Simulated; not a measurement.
# Rh6As4Ce, PBE: a self-consistent calculation at fixed positions

Program: an electronic-structure code (development build), plane waves with its own PAW datasets. The cell is a known structure type with other elements put in, then strained and with its atoms displaced. It was generated, and needn't be a real material.

## Input

Lengths are in Å, energies in eV and positions fractional. Keys for the starting density, mixing and convergence are left out.

```yaml
crystal:
  lattice:
    - [7.213056, -0.082355, 0.014586]
    - [-3.67785, 6.263984, 0.026627]
    - [0.007599, 0.020405, 3.724019]
  atoms:
    - { symbol: Rh, position: [0.209931, 0.805136, 0.508319] }
    - { symbol: Rh, position: [0.593475, 0.801931, 0.497544] }
    - { symbol: Rh, position: [0.197504, 0.405478, 0.510957] }
    - { symbol: As, position: [0.817321, 0.19585, 0.513713] }
    - { symbol: As, position: [0.362705, 0.187109, 0.495162] }
    - { symbol: As, position: [0.817482, 0.628555, 0.492439] }
    - { symbol: As, position: [0.332256, 0.667554, 0.007146] }
    - { symbol: Ce, position: [0.001667, 0.997295, 0.000548] }
    - { symbol: Rh, position: [0.543467, 0.476799, 0.025991] }
    - { symbol: Rh, position: [0.942362, 0.475353, 0.983143] }
    - { symbol: Rh, position: [0.530808, 0.06696, 0.008917] }
kpoints:
  mp_grid: { grid: [3, 3, 5], shift: [0.0, 0.0, 0.5] }
magnetization:
  spin_polarized: false
scf:
  occupations: { method: fermi_dirac }
  lower_state_search: "off"
hamiltonian:
  pseudopotentials: { kind: paw }
  xc: pbe
basis:
  ecutwfc: 420
```

## Result

- Free energy: -64424.2129 eV per cell, -5856.7466 eV per atom (its zero depends on the PAW datasets)
- Energy extrapolated to zero smearing: -64424.0378 eV per cell
- Valence electrons: 174
- k-points at the start of the run: 23
- Spin: not polarised

Electrons near each atom are the smooth valence density's integral over a sphere (radii in Å: Rh 1.40, As 1.40, Ce 1.40). The spheres may overlap, only waves up to 11 Å⁻¹ are summed, and the values aren't ionic charges.

| Atom | Electrons |
|---|---|
| Rh 1 | 16.65 |
| Rh 2 | 16.58 |
| Rh 3 | 16.65 |
| As 4 | 14.55 |
| As 5 | 14.54 |
| As 6 | 14.55 |
| As 7 | 14.87 |
| Ce 8 | 9.47 |
| Rh 9 | 16.45 |
| Rh 10 | 16.53 |
| Rh 11 | 16.44 |

Long-wave Fourier components of the smooth valence density, as its integral over the cell times exp(-iG·r), in electrons:

| h k l | d, Å | Re | Im |
|---|---|---|---|
| 1 -1 0 | 6.302 | -16.5 | 4.15 |
| 0 1 0 | 6.221 | -15.6 | 5.85 |
| 1 0 0 | 6.178 | -14.2 | -5.70 |
| 0 0 1 | 3.724 | -16.7 | -0.53 |
| 1 -2 0 | 3.631 | -6.95 | -0.40 |
| 2 -1 0 | 3.606 | -6.59 | 0.42 |
| 1 1 0 | 3.560 | -8.70 | -2.94 |
| 0 1 1 | 3.211 | -9.37 | -1.61 |
| 1 -1 -1 | 3.209 | -7.89 | -0.88 |
| 1 -1 1 | 3.203 | -11.6 | -7.55 |
| 1 0 1 | 3.202 | -9.69 | 8.96 |
| 0 1 -1 | 3.180 | -11.4 | -2.16 |
| 1 0 -1 | 3.176 | -10.8 | -0.39 |
| 2 -2 0 | 3.151 | -0.69 | -12.5 |

This state isn't known to be the ground state.
